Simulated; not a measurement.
# Be2Cs2S3Se, LDA with spin-orbit coupling: a self-consistent calculation at fixed positions

Program: an electronic-structure code (development build), plane waves with its own PAW datasets. The cell is a crystal's, with a point defect. It was generated, and needn't be a real material.

## Input

Lengths are in Å, energies in eV and positions fractional. Keys for the starting density, mixing and convergence are left out.

```yaml
crystal:
  lattice:
    - [3.81128, 5.891445, -0.202459]
    - [3.398645, -5.632539, 0.280851]
    - [2.13117, 0.292037, -5.095499]
  atoms:
    - { symbol: Be, position: [0.993433, 0.013206, 0.758053] }
    - { symbol: Be, position: [0.976001, 0.997148, 0.245121] }
    - { symbol: Cs, position: [0.331668, 0.627878, 0.736425] }
    - { symbol: Cs, position: [0.637213, 0.368308, 0.288776] }
    - { symbol: S, position: [0.359579, 0.075442, 0.823191] }
    - { symbol: Se, position: [0.880286, 0.65151, 0.627272] }
    - { symbol: S, position: [0.688444, 0.924528, 0.096069] }
    - { symbol: S, position: [0.054936, 0.309433, 0.406018] }
kpoints:
  mp_grid: { grid: [3, 3, 4], shift: [0.5, 0.5, 0.0] }
magnetization:
  noncollinear: true
  spin_orbit: true
scf:
  occupations: { method: fermi_dirac }
hamiltonian:
  pseudopotentials: { kind: paw_fr }
  xc: lda
basis:
  ecutwfc: 420
```

## Result

- Free energy: -19190.1120 eV per cell, -2398.7640 eV per atom (its zero depends on the PAW datasets)
- Energy extrapolated to zero smearing: -19189.9900 eV per cell
- Valence electrons: 56
- k-points at the start of the run: 19
- Spin: spinor wavefunctions, with every site's spin moment under 0.01 μB

Electrons near each atom are the smooth valence density's integral over a sphere (radii in Å: Be 1.31, Cs 1.40, S 1.32, Se 1.40). The spheres may overlap, only waves up to 11 Å⁻¹ are summed, and the values aren't ionic charges.

| Atom | Electrons |
|---|---|
| Be 1 | 1.62 |
| Be 2 | 1.52 |
| Cs 3 | 6.71 |
| Cs 4 | 6.73 |
| S 5 | 5.09 |
| Se 6 | 14.85 |
| S 7 | 5.19 |
| S 8 | 5.16 |

Long-wave Fourier components of the smooth valence density, as its integral over the cell times exp(-iG·r), in electrons:

| h k l | d, Å | Re | Im |
|---|---|---|---|
| 1 0 0 | 5.860 | 5.28 | 8.41 |
| 1 -1 0 | 5.735 | 1.20 | -9.04 |
| 0 1 0 | 5.688 | -7.53 | 6.84 |
| 0 0 1 | 5.105 | -9.46 | 9.03 |
| 1 0 1 | 4.836 | -4.69 | 0.09 |
| 0 1 1 | 4.457 | -1.94 | -6.50 |
| 1 -1 1 | 3.984 | 6.82 | 7.35 |
| 1 -1 -1 | 3.662 | -8.50 | 7.86 |
| 1 1 1 | 3.443 | 3.65 | -6.84 |
| 2 -1 0 | 3.368 | 12.9 | -1.26 |
| 0 1 -1 | 3.366 | 21.6 | 0.17 |
| 1 1 0 | 3.340 | -10.1 | 1.70 |
| 1 0 -1 | 3.292 | -12.5 | -7.60 |
| 1 -2 0 | 3.271 | -3.57 | 4.46 |

This state isn't known to be the ground state.
